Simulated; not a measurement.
# Cu4F8, PBE +U: a self-consistent calculation at fixed positions

Program: an electronic-structure code (development build), plane waves with its own PAW datasets. The cell matches entry 9009094 of the Crystallography Open Database, at 0.982 times its volume per atom.

## Input

Lengths are in Å, energies in eV and positions fractional. Keys for the starting density, mixing and convergence are left out.

```yaml
crystal:
  lattice:
    - [9.12516382, 0.0, 0.0]
    - [0.0, 4.51288058, 0.0]
    - [-0.38331652, 0.0, 3.2778324]
  atoms:
    - { symbol: Cu, position: [0.0, 0.0, 0.0], spin: 1.0 }
    - { symbol: Cu, position: [0.5, 0.0, 0.0], spin: 1.0 }
    - { symbol: Cu, position: [0.25, 0.5, 0.5], spin: 1.0 }
    - { symbol: Cu, position: [0.75, 0.5, 0.5], spin: 1.0 }
    - { symbol: F, position: [0.15, 0.3, 0.044], spin: 0.0 }
    - { symbol: F, position: [0.65, 0.3, 0.044], spin: 0.0 }
    - { symbol: F, position: [0.1, 0.8, 0.456], spin: 0.0 }
    - { symbol: F, position: [0.6, 0.8, 0.456], spin: 0.0 }
    - { symbol: F, position: [0.35, 0.7, 0.956], spin: 0.0 }
    - { symbol: F, position: [0.85, 0.7, 0.956], spin: 0.0 }
    - { symbol: F, position: [0.4, 0.2, 0.544], spin: 0.0 }
    - { symbol: F, position: [0.9, 0.2, 0.544], spin: 0.0 }
kpoints:
  mp_grid: { grid: [2, 4, 6], shift: [0.5, 0.5, 0.0] }
magnetization:
  spin_polarized: true
scf:
  occupations: { method: fermi_dirac }
hamiltonian:
  pseudopotentials: { kind: paw }
  xc: pbe
  hubbard:
    projectors: all-electron-ortho-atomic
    sites: [{ species: Cu, l: d, u: 5.62, j: 0.82 }]
basis:
  ecutwfc: 420
```

## Result

- Free energy: -32960.6300 eV per cell, -2746.7192 eV per atom (its zero depends on the PAW datasets)
- Energy extrapolated to zero smearing: -32960.6300 eV per cell
- Valence electrons: 132
- k-points at the start of the run: 24 (the crystal's symmetry wasn't imposed)
- Spin: collinear
- Total spin moment of the cell: about 0.0 μB

Electrons near each atom are the smooth valence density's integral over a sphere (radii in Å: Cu 1.40, F 0.96). The spheres may overlap, only waves up to 11 Å⁻¹ are summed, and the values aren't ionic charges. The spin moments are the program's own, from other spheres that don't overlap.

| Atom | Electrons | Spin moment, μB |
|---|---|---|
| Cu 1 | 18.95 | -0.76 |
| Cu 2 | 18.95 | -0.76 |
| Cu 3 | 18.95 | 0.76 |
| Cu 4 | 18.95 | 0.76 |
| F 5 | 6.74 | 0.00 |
| F 6 | 6.74 | 0.00 |
| F 7 | 6.74 | 0.00 |
| F 8 | 6.74 | 0.00 |
| F 9 | 6.74 | 0.00 |
| F 10 | 6.74 | 0.00 |
| F 11 | 6.74 | 0.00 |
| F 12 | 6.74 | 0.00 |

Long-wave Fourier components of the smooth valence density, as its integral over the cell times exp(-iG·r), in electrons:

| h k l | d, Å | Re | Im |
|---|---|---|---|
| 2 1 0 | 3.198 | 63.2 | 0.00 |
| 2 -1 0 | 3.198 | 63.2 | 0.00 |
| 2 0 -1 | 2.816 | 54.2 | 0.00 |
| 0 1 1 | 2.652 | 42.2 | 0.00 |
| 0 1 -1 | 2.652 | 42.2 | 0.00 |
| 2 0 1 | 2.521 | 31.1 | 0.00 |
| 2 1 -1 | 2.389 | -35.6 | 0.00 |
| 2 -1 -1 | 2.389 | 35.6 | 0.00 |
| 4 0 0 | 2.266 | 20.6 | 0.00 |
| 0 2 0 | 2.256 | 20.6 | 0.00 |
| 2 1 1 | 2.201 | -27.8 | 0.00 |
| 2 -1 1 | 2.201 | 27.8 | 0.00 |
| 4 1 0 | 2.025 | 18.2 | 0.00 |
| 4 -1 0 | 2.025 | -18.2 | 0.00 |

This state isn't known to be the ground state.
